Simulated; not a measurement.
# PrN, PBE: a self-consistent calculation at fixed positions

Program: an electronic-structure code (development build), plane waves with its own PAW datasets. The cell is a known structure type with other elements put in, then strained and with its atoms displaced. It was generated, and needn't be a real material.

## Input

Lengths are in Å, energies in eV and positions fractional. Keys for the starting density, mixing and convergence are left out.

```yaml
crystal:
  lattice:
    - [-0.030304, 2.654517, 2.530312]
    - [2.548339, -0.000228, 2.500235]
    - [2.572225, 2.648327, -0.024115]
  atoms:
    - { symbol: Pr, position: [0.006316, 0.979843, 0.967502] }
    - { symbol: "N", position: [0.457941, 0.572771, 0.488787] }
kpoints:
  mp_grid: { grid: [6, 6, 6], shift: [0.5, 0.5, 0.5] }
magnetization:
  spin_polarized: false
scf:
  occupations: { method: fermi_dirac }
  lower_state_search: "off"
hamiltonian:
  pseudopotentials: { kind: paw }
  xc: pbe
basis:
  ecutwfc: 420
```

## Result

- Free energy: -7320.8825 eV per cell, -3660.4412 eV per atom (its zero depends on the PAW datasets)
- Energy extrapolated to zero smearing: -7320.7124 eV per cell
- Valence electrons: 18
- k-points at the start of the run: 108
- Spin: not polarised

Electrons near each atom are the smooth valence density's integral over a sphere (radii in Å: Pr 1.40, N 1.02). The spheres may overlap, only waves up to 11 Å⁻¹ are summed, and the values aren't ionic charges.

| Atom | Electrons |
|---|---|
| Pr 1 | 10.51 |
| N 2 | 4.75 |

Long-wave Fourier components of the smooth valence density, as its integral over the cell times exp(-iG·r), in electrons:

| h k l | d, Å | Re | Im |
|---|---|---|---|
| 1 0 0 | 3.009 | 2.24 | -1.14 |
| 0 0 1 | 3.000 | 2.00 | 0.90 |
| 0 1 0 | 2.961 | 2.36 | 2.23 |
| 1 1 1 | 2.961 | 1.84 | 2.01 |
| 1 0 1 | 2.651 | 7.47 | 1.78 |
| 0 1 1 | 2.575 | 6.89 | 0.24 |
| 1 1 0 | 2.527 | 7.05 | -0.21 |
| 1 -1 0 | 1.849 | 3.05 | 0.85 |
| 1 1 2 | 1.845 | 3.26 | 0.74 |
| 2 1 1 | 1.831 | 3.34 | 0.66 |
| 0 1 -1 | 1.827 | 3.15 | -0.98 |
| 1 0 -1 | 1.823 | 3.25 | -0.09 |
| 1 2 1 | 1.785 | 2.72 | -0.25 |
| 2 0 1 | 1.593 | -0.14 | -0.57 |

This state isn't known to be the ground state.
